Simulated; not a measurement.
# LiZnP, PBE: a self-consistent calculation at fixed positions

Program: an electronic-structure code (development build), plane waves with its own PAW datasets. The cell is a slab in vacuum. It was generated, and needn't be a real material.

## Input

Lengths are in Å, energies in eV and positions fractional. Keys for the starting density, mixing and convergence are left out.

```yaml
crystal:
  lattice:
    - [4.05504, 0.0, 0.0]
    - [2.128901, 3.478375, 0.0]
    - [0.0, 0.0, 17.08407171]
  atoms:
    - { symbol: Li, position: [0.808318, 0.887844, 0.44891749] }
    - { symbol: Zn, position: [0.599434, 0.467403, 0.55108251] }
    - { symbol: P, position: [0.205945, 0.12686, 0.50568201] }
kpoints:
  mp_grid: { grid: [5, 5, 1], shift: [0.5, 0.0, 0.0] }
magnetization:
  spin_polarized: false
scf:
  occupations: { method: fermi_dirac }
hamiltonian:
  pseudopotentials: { kind: paw }
  xc: pbe
basis:
  ecutwfc: 420
efield:
  axis: 3
  dipole_correction: true
  amplitude: -0.287
```

## Result

- Free energy: -4279.9037 eV per cell, -1426.6346 eV per atom (its zero depends on the PAW datasets)
- Energy extrapolated to zero smearing: -4279.9034 eV per cell
- Valence electrons: 20
- k-points at the start of the run: 13
- Spin: not polarised

Electrons near each atom are the smooth valence density's integral over a sphere (radii in Å: Li 1.40, Zn 1.40, P 1.39). The spheres may overlap, only waves up to 11 Å⁻¹ are summed, and the values aren't ionic charges.

| Atom | Electrons |
|---|---|
| Li 1 | 2.74 |
| Zn 2 | 11.24 |
| P 3 | 4.57 |

Long-wave Fourier components of the smooth valence density, as its integral over the cell times exp(-iG·r), in electrons:

| h k l | d, Å | Re | Im |
|---|---|---|---|
| 0 0 1 | 17.084 | -18.9 | 3.04 |
| 0 0 2 | 8.542 | 15.8 | -5.54 |
| 0 0 3 | 5.695 | -11.5 | 7.15 |
| 0 0 4 | 4.271 | 6.65 | -7.73 |
| 1 1 0 | 3.547 | 6.39 | -4.07 |
| 0 1 0 | 3.478 | -5.58 | -2.34 |
| 1 1 1 | 3.473 | -4.22 | 6.58 |
| 1 1 -1 | 3.473 | -7.76 | 1.16 |
| 1 0 0 | 3.459 | -5.91 | 4.69 |
| 0 0 5 | 3.417 | -2.02 | 7.37 |
| 0 1 1 | 3.408 | 6.20 | -0.89 |
| 0 1 -1 | 3.408 | 4.22 | 5.36 |
| 1 0 1 | 3.390 | 4.53 | -6.81 |
| 1 0 -1 | 3.390 | 6.57 | -1.96 |

This state isn't known to be the ground state.
